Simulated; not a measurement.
# FeF3, PBE: a self-consistent calculation at fixed positions

Program: an electronic-structure code (development build), plane waves with its own PAW datasets. The cell is a known structure type with other elements put in, at an estimated volume. It was generated, and needn't be a real material.

## Input

Lengths are in Å, energies in eV and positions fractional. Keys for the starting density, mixing and convergence are left out.

```yaml
crystal:
  lattice:
    - [3.8113185, 0.0, 0.0]
    - [0.0, 3.8113185, 0.0]
    - [0.0, 0.0, 3.8113185]
  atoms:
    - { symbol: Fe, position: [0.0, 0.0, 0.0], spin: 5.0 }
    - { symbol: F, position: [0.5, 0.0, 0.0] }
    - { symbol: F, position: [0.0, 0.5, 0.0] }
    - { symbol: F, position: [0.0, 0.0, 0.5] }
kpoints:
  mp_grid: { grid: [5, 5, 5], shift: [0.5, 0.5, 0.5] }
magnetization:
  spin_polarized: true
scf:
  occupations: { method: fermi_dirac }
hamiltonian:
  pseudopotentials: { kind: paw }
  xc: pbe
basis:
  ecutwfc: 420
```

## Result

- Free energy: -6905.6592 eV per cell, -1726.4148 eV per atom (its zero depends on the PAW datasets)
- Energy extrapolated to zero smearing: -6905.6343 eV per cell
- Valence electrons: 37
- k-points at the start of the run: 10
- Spin: collinear
- Total spin moment of the cell: about 4.7 μB

Electrons near each atom are the smooth valence density's integral over a sphere (radii in Å: Fe 1.40, F 0.96). The spheres may overlap, only waves up to 11 Å⁻¹ are summed, and the values aren't ionic charges. The spin moments are the program's own, from other spheres that don't overlap.

| Atom | Electrons | Spin moment, μB |
|---|---|---|
| Fe 1 | 16.24 | 3.72 |
| F 2 | 6.74 | 0.18 |
| F 3 | 6.74 | 0.18 |
| F 4 | 6.74 | 0.18 |

Long-wave Fourier components of the smooth valence density, as its integral over the cell times exp(-iG·r), in electrons:

| h k l | d, Å | Re | Im |
|---|---|---|---|
| 0 0 1 | 3.811 | 18.4 | 0.00 |
| 0 1 0 | 3.811 | 18.4 | 0.00 |
| 1 0 0 | 3.811 | 18.4 | 0.00 |
| 0 1 1 | 2.695 | 5.30 | 0.00 |
| 0 1 -1 | 2.695 | 5.30 | 0.00 |
| 1 0 1 | 2.695 | 5.30 | 0.00 |
| 1 0 -1 | 2.695 | 5.30 | 0.00 |
| 1 1 0 | 2.695 | 5.30 | 0.00 |
| 1 -1 0 | 2.695 | 5.30 | 0.00 |
| 1 1 1 | 2.200 | -4.06 | 0.00 |
| 1 1 -1 | 2.200 | -4.06 | 0.00 |
| 1 -1 1 | 2.200 | -4.06 | 0.00 |
| 1 -1 -1 | 2.200 | -4.06 | 0.00 |
| 0 0 2 | 1.906 | 19.3 | 0.00 |

This state isn't known to be the ground state.
